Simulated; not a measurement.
# Hg4Br4S4Cu4, PBE: a self-consistent calculation at fixed positions

Program: an electronic-structure code (development build), plane waves with its own PAW datasets. The cell is strained, with displaced atoms. It was generated, and needn't be a real material.

## Input

Lengths are in Å, energies in eV and positions fractional. Keys for the starting density, mixing and convergence are left out.

```yaml
crystal:
  lattice:
    - [9.814704, -0.016817, -0.004465]
    - [-0.01543, 8.986572, -0.015374]
    - [-0.001846, -0.006927, 4.052337]
  atoms:
    - { symbol: Hg, position: [0.245746, 0.224489, 0.528838] }
    - { symbol: Hg, position: [0.764509, 0.777512, 0.51297] }
    - { symbol: Br, position: [0.25912, 0.975, 0.994887] }
    - { symbol: Br, position: [0.752004, 0.022904, 0.022757] }
    - { symbol: Hg, position: [0.506265, 0.507987, 0.498559] }
    - { symbol: Hg, position: [0.007359, 0.493678, 0.51083] }
    - { symbol: S, position: [0.490202, 0.239438, 0.511171] }
    - { symbol: S, position: [0.500135, 0.766358, 0.448879] }
    - { symbol: S, position: [0.97531, 0.758166, 0.473983] }
    - { symbol: S, position: [0.014563, 0.247321, 0.51171] }
    - { symbol: Br, position: [0.236414, 0.54734, 0.989736] }
    - { symbol: Br, position: [0.744509, 0.466975, 0.979818] }
    - { symbol: Cu, position: [0.565911, 0.199327, 0.013281] }
    - { symbol: Cu, position: [0.410722, 0.806703, 0.989907] }
    - { symbol: Cu, position: [0.072074, 0.791417, 0.009397] }
    - { symbol: Cu, position: [0.922214, 0.21196, 0.016265] }
kpoints:
  mp_grid: { grid: [2, 2, 5], shift: [0.5, 0.5, 0.5] }
magnetization:
  spin_polarized: false
scf:
  occupations: { method: fermi_dirac }
  lower_state_search: "off"
hamiltonian:
  pseudopotentials: { kind: paw }
  xc: pbe
basis:
  ecutwfc: 420
```

## Result

- Free energy: -96497.7511 eV per cell, -6031.1094 eV per atom (its zero depends on the PAW datasets)
- Energy extrapolated to zero smearing: -96497.7509 eV per cell
- Valence electrons: 208
- k-points at the start of the run: 10
- Spin: not polarised

Electrons near each atom are the smooth valence density's integral over a sphere (radii in Å: Hg 1.40, Br 1.40, S 1.32, Cu 1.40). The spheres may overlap, only waves up to 11 Å⁻¹ are summed, and the values aren't ionic charges.

| Atom | Electrons |
|---|---|
| Hg 1 | 18.69 |
| Hg 2 | 18.80 |
| Br 3 | 6.33 |
| Br 4 | 6.17 |
| Hg 5 | 18.63 |
| Hg 6 | 18.73 |
| S 7 | 5.56 |
| S 8 | 5.55 |
| S 9 | 5.89 |
| S 10 | 5.74 |
| Br 11 | 6.08 |
| Br 12 | 6.06 |
| Cu 13 | 18.71 |
| Cu 14 | 18.98 |
| Cu 15 | 18.62 |
| Cu 16 | 18.64 |

Long-wave Fourier components of the smooth valence density, as its integral over the cell times exp(-iG·r), in electrons:

| h k l | d, Å | Re | Im |
|---|---|---|---|
| 1 0 0 | 9.815 | 2.53 | -1.94 |
| 0 1 0 | 8.986 | -8.59 | 0.47 |
| 1 -1 0 | 6.639 | -2.47 | -2.03 |
| 1 1 0 | 6.617 | -3.95 | 0.29 |
| 2 0 0 | 4.907 | 36.2 | 3.38 |
| 0 2 0 | 4.493 | -52.6 | 1.61 |
| 2 -1 0 | 4.313 | -20.0 | 9.15 |
| 2 1 0 | 4.301 | -29.2 | 2.96 |
| 1 -2 0 | 4.091 | -9.86 | -2.02 |
| 1 2 0 | 4.080 | 0.37 | 4.40 |
| 0 0 1 | 4.052 | 6.66 | 0.95 |
| 1 0 -1 | 3.747 | -4.86 | -1.57 |
| 1 0 1 | 3.744 | 2.07 | -1.70 |
| 0 1 -1 | 3.699 | 40.8 | 2.28 |

This state isn't known to be the ground state.
